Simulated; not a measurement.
# O2La2Se, PBE: a self-consistent calculation at fixed positions

Program: an electronic-structure code (development build), plane waves with its own PAW datasets. The cell is a known structure type with other elements put in, then strained and with its atoms displaced. It was generated, and needn't be a real material.

## Input

Lengths are in Å, energies in eV and positions fractional. Keys for the starting density, mixing and convergence are left out.

```yaml
crystal:
  lattice:
    - [4.137929, -0.060605, -0.065463]
    - [-2.12145, 3.555566, 0.033657]
    - [-0.116407, 0.001901, 7.185367]
  atoms:
    - { symbol: O, position: [0.312046, 0.671399, 0.622193] }
    - { symbol: O, position: [0.624083, 0.280591, 0.368439] }
    - { symbol: La, position: [0.320781, 0.631638, 0.27507] }
    - { symbol: La, position: [0.670849, 0.301487, 0.700674] }
    - { symbol: Se, position: [0.001559, 0.026593, 0.990625] }
kpoints:
  mp_grid: { grid: [5, 5, 3], shift: [0.5, 0.0, 0.0] }
magnetization:
  spin_polarized: false
scf:
  occupations: { method: fermi_dirac }
  lower_state_search: "off"
hamiltonian:
  pseudopotentials: { kind: paw }
  xc: pbe
basis:
  ecutwfc: 420
```

## Result

- Free energy: -19114.3874 eV per cell, -3822.8775 eV per atom (its zero depends on the PAW datasets)
- Energy extrapolated to zero smearing: -19114.3874 eV per cell
- Valence electrons: 50
- k-points at the start of the run: 38
- Spin: not polarised

Electrons near each atom are the smooth valence density's integral over a sphere (radii in Å: O 0.95, La 1.40, Se 1.40). The spheres may overlap, only waves up to 11 Å⁻¹ are summed, and the values aren't ionic charges.

| Atom | Electrons |
|---|---|
| O 1 | 5.67 |
| O 2 | 5.66 |
| La 3 | 8.21 |
| La 4 | 8.28 |
| Se 5 | 15.15 |

Long-wave Fourier components of the smooth valence density, as the integral over the cell of the density times exp(-iG·r), in electrons:

| h k l | d, Å | Re | Im |
|---|---|---|---|
| 0 0 1 | 7.183 | 2.74 | 0.35 |
| 1 -1 0 | 3.613 | 0.38 | 2.64 |
| 0 0 2 | 3.591 | 2.61 | -0.02 |
| 0 1 0 | 3.524 | 3.38 | -3.64 |
| 1 0 0 | 3.521 | 1.86 | -1.36 |
| 1 -1 -1 | 3.265 | 14.9 | 3.02 |
| 1 0 -1 | 3.197 | 18.2 | -1.53 |
| 1 -1 1 | 3.192 | 18.1 | 1.43 |
| 0 1 -1 | 3.164 | 13.4 | -2.34 |
| 0 1 1 | 3.164 | 15.3 | 0.39 |
| 1 0 1 | 3.128 | 13.7 | 2.00 |
| 1 -1 -2 | 2.583 | 8.31 | -1.26 |
| 1 0 -2 | 2.550 | 16.3 | -0.27 |
| 0 1 -2 | 2.516 | 6.65 | -3.09 |

This state isn't known to be the ground state.
